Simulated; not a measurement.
# V2F6, PBE: a self-consistent calculation at fixed positions

Program: an electronic-structure code (development build), plane waves with its own PAW datasets. The cell is a known structure type with other elements put in, at an estimated volume. It was generated, and needn't be a real material.

## Input

Lengths are in Å, energies in eV and positions fractional. Keys for the starting density, mixing and convergence are left out.

```yaml
crystal:
  lattice:
    - [4.82812394, 0.0, 0.0]
    - [-2.41406197, 4.18128074, 0.0]
    - [-2.41406197, 1.39375991, 4.45116492]
  atoms:
    - { symbol: V, position: [0.0, 0.0, 0.0], spin: 2, spin_axis: [0.04539, 0.29851, 0.95333] }
    - { symbol: V, position: [0.5, 0.5, 0.5], spin: 2, spin_axis: [0.73394, -0.20296, -0.64818] }
    - { symbol: F, position: [0.8919, 0.75, 0.75] }
    - { symbol: F, position: [0.25, 0.3919, 0.75] }
    - { symbol: F, position: [0.6081, 0.1081, 0.75] }
    - { symbol: F, position: [0.1081, 0.25, 0.25] }
    - { symbol: F, position: [0.75, 0.6081, 0.25] }
    - { symbol: F, position: [0.3919, 0.8919, 0.25] }
kpoints:
  mp_grid: { grid: [5, 5, 4], shift: [0.5, 0.5, 0.5] }
magnetization:
  noncollinear: true
  spin_orbit: false
scf:
  occupations: { method: methfessel_paxton, width: 0.1976 }
hamiltonian:
  pseudopotentials: { kind: paw }
  xc: pbe
basis:
  ecutwfc: 420
```

## Result

- Free energy: -10681.0517 eV per cell, -1335.1315 eV per atom (its zero depends on the PAW datasets)
- Energy extrapolated to zero smearing: -10681.0535 eV per cell
- Valence electrons: 68
- k-points at the start of the run: 30
- Spin: spinor wavefunctions
- Total spin moment of the cell: about (3.7, 0.5, 1.4) μB

Electrons near each atom are the smooth valence density's integral over a sphere (radii in Å: V 1.40, F 0.96). The spheres may overlap, only waves up to 11 Å⁻¹ are summed, and the values aren't ionic charges. The spin moments are the program's own, under a smooth weight round each atom that overlaps its neighbours', so an atom can show some of a neighbour's spin and they needn't add up to the total.

| Atom | Electrons | Spin moment (x, y, z), μB |
|---|---|---|
| V 1 | 13.21 | 1.58, 0.19, 0.62 |
| V 2 | 13.21 | 1.58, 0.19, 0.62 |
| F 3 | 6.77 | 0.22, 0.03, 0.09 |
| F 4 | 6.77 | 0.22, 0.03, 0.09 |
| F 5 | 6.77 | 0.22, 0.03, 0.09 |
| F 6 | 6.77 | 0.22, 0.03, 0.09 |
| F 7 | 6.77 | 0.22, 0.03, 0.09 |
| F 8 | 6.77 | 0.22, 0.03, 0.09 |

Long-wave Fourier components of the smooth valence density, as its integral over the cell times exp(-iG·r), in electrons:

| h k l | d, Å | Re | Im |
|---|---|---|---|
| 0 1 1 | 3.544 | 21.1 | 0.00 |
| 1 0 -1 | 3.544 | 21.1 | 0.00 |
| 1 -1 0 | 3.544 | 21.1 | 0.00 |
| 0 1 -1 | 2.609 | 12.3 | 0.00 |
| 1 0 1 | 2.609 | 12.3 | 0.00 |
| 1 -1 -2 | 2.609 | 12.3 | 0.00 |
| 0 0 2 | 2.226 | -13.7 | 0.00 |
| 1 -2 -2 | 2.122 | 21.5 | 0.00 |
| 2 -1 0 | 2.122 | 21.5 | 0.00 |
| 2 -1 -2 | 2.122 | -21.5 | 0.00 |
| 1 1 1 | 2.122 | -21.5 | 0.00 |
| 1 1 -1 | 2.122 | 21.5 | 0.00 |
| 1 -2 0 | 2.122 | -21.5 | 0.00 |
| 2 -2 -2 | 1.995 | 6.83 | 0.00 |

This state isn't known to be the ground state.
